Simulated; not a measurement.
# PtK2Cl6Lu2Si2Al, a composed functional: a self-consistent calculation at fixed positions

Program: an electronic-structure code (development build), plane waves with its own PAW datasets. The cell is a stack of two films. It was generated, and needn't be a real material.

## Input

Lengths are in Å, energies in eV and positions fractional. Keys for the starting density, mixing and convergence are left out.

```yaml
crystal:
  lattice:
    - [6.01541, 0.183145, -0.06907]
    - [2.020271, -5.335094, -0.012136]
    - [-0.114775, -0.023539, 9.935873]
  atoms:
    - { symbol: Pt, position: [0.29478, 0.083382, 0.324934] }
    - { symbol: K, position: [0.633173, 0.4336, 0.487085] }
    - { symbol: K, position: [0.973555, 0.751563, 0.150546] }
    - { symbol: Cl, position: [0.150082, 0.392891, 0.467052] }
    - { symbol: Cl, position: [0.459678, 0.258774, 0.173384] }
    - { symbol: Cl, position: [0.4667, 0.76271, 0.170649] }
    - { symbol: Cl, position: [0.140936, 0.950998, 0.470586] }
    - { symbol: Cl, position: [0.609654, 0.933031, 0.474075] }
    - { symbol: Cl, position: [0.987391, 0.240949, 0.178636] }
    - { symbol: Lu, position: [0.968241, 0.192564, 0.927738] }
    - { symbol: Lu, position: [0.543574, 0.787965, 0.917119] }
    - { symbol: Si, position: [0.817645, 0.955934, 0.718906] }
    - { symbol: Si, position: [0.070802, 0.702586, 0.835885] }
    - { symbol: Al, position: [0.453274, 0.311293, 0.777771] }
kpoints:
  mp_grid: { grid: [3, 4, 2], shift: [0.0, 0.0, 0.0] }
magnetization:
  spin_polarized: false
scf:
  occupations: { method: fermi_dirac }
  lower_state_search: "off"
hamiltonian:
  pseudopotentials: { kind: paw }
  xc: { exchange: r2scan, correlation: pbesol }
basis:
  ecutwfc: 500
```

## Result

- Free energy: -53503.7037 eV per cell, -3821.6931 eV per atom (its zero depends on the PAW datasets)
- Energy extrapolated to zero smearing: -53503.6297 eV per cell
- Valence electrons: 139
- k-points at the start of the run: 14
- Spin: not polarised

Electrons near each atom are the smooth valence density's integral over a sphere (radii in Å: Pt 1.40, K 1.40, Cl 1.28, Lu 1.40, Si 1.40, Al 1.40). The spheres may overlap, only waves up to 11 Å⁻¹ are summed, and the values aren't ionic charges.

| Atom | Electrons |
|---|---|
| Pt 1 | 17.85 |
| K 2 | 7.89 |
| K 3 | 7.92 |
| Cl 4 | 6.42 |
| Cl 5 | 6.44 |
| Cl 6 | 6.41 |
| Cl 7 | 6.71 |
| Cl 8 | 6.38 |
| Cl 9 | 6.50 |
| Lu 10 | 22.84 |
| Lu 11 | 22.76 |
| Si 12 | 3.52 |
| Si 13 | 3.52 |
| Al 14 | 1.86 |

Long-wave Fourier components of the smooth valence density, as its integral over the cell times exp(-iG·r), in electrons:

| h k l | d, Å | Re | Im |
|---|---|---|---|
| 0 0 1 | 9.934 | 22.1 | -12.2 |
| 1 0 0 | 5.689 | -2.51 | -4.69 |
| 0 1 0 | 5.394 | 27.1 | -5.99 |
| 1 0 -1 | 4.987 | 26.9 | 10.8 |
| 0 0 2 | 4.967 | 20.4 | 36.1 |
| 1 0 1 | 4.889 | -12.6 | 16.4 |
| 1 1 0 | 4.765 | -8.84 | -40.9 |
| 0 1 1 | 4.748 | -3.85 | 3.10 |
| 0 1 -1 | 4.733 | 13.8 | 13.0 |
| 1 1 -1 | 4.323 | 1.64 | -31.5 |
| 1 1 1 | 4.269 | 7.97 | -10.8 |
| 1 0 -2 | 3.785 | -2.43 | 16.8 |
| 1 0 2 | 3.700 | 6.05 | 7.58 |
| 0 1 2 | 3.661 | 2.61 | 17.9 |

This state isn't known to be the ground state.
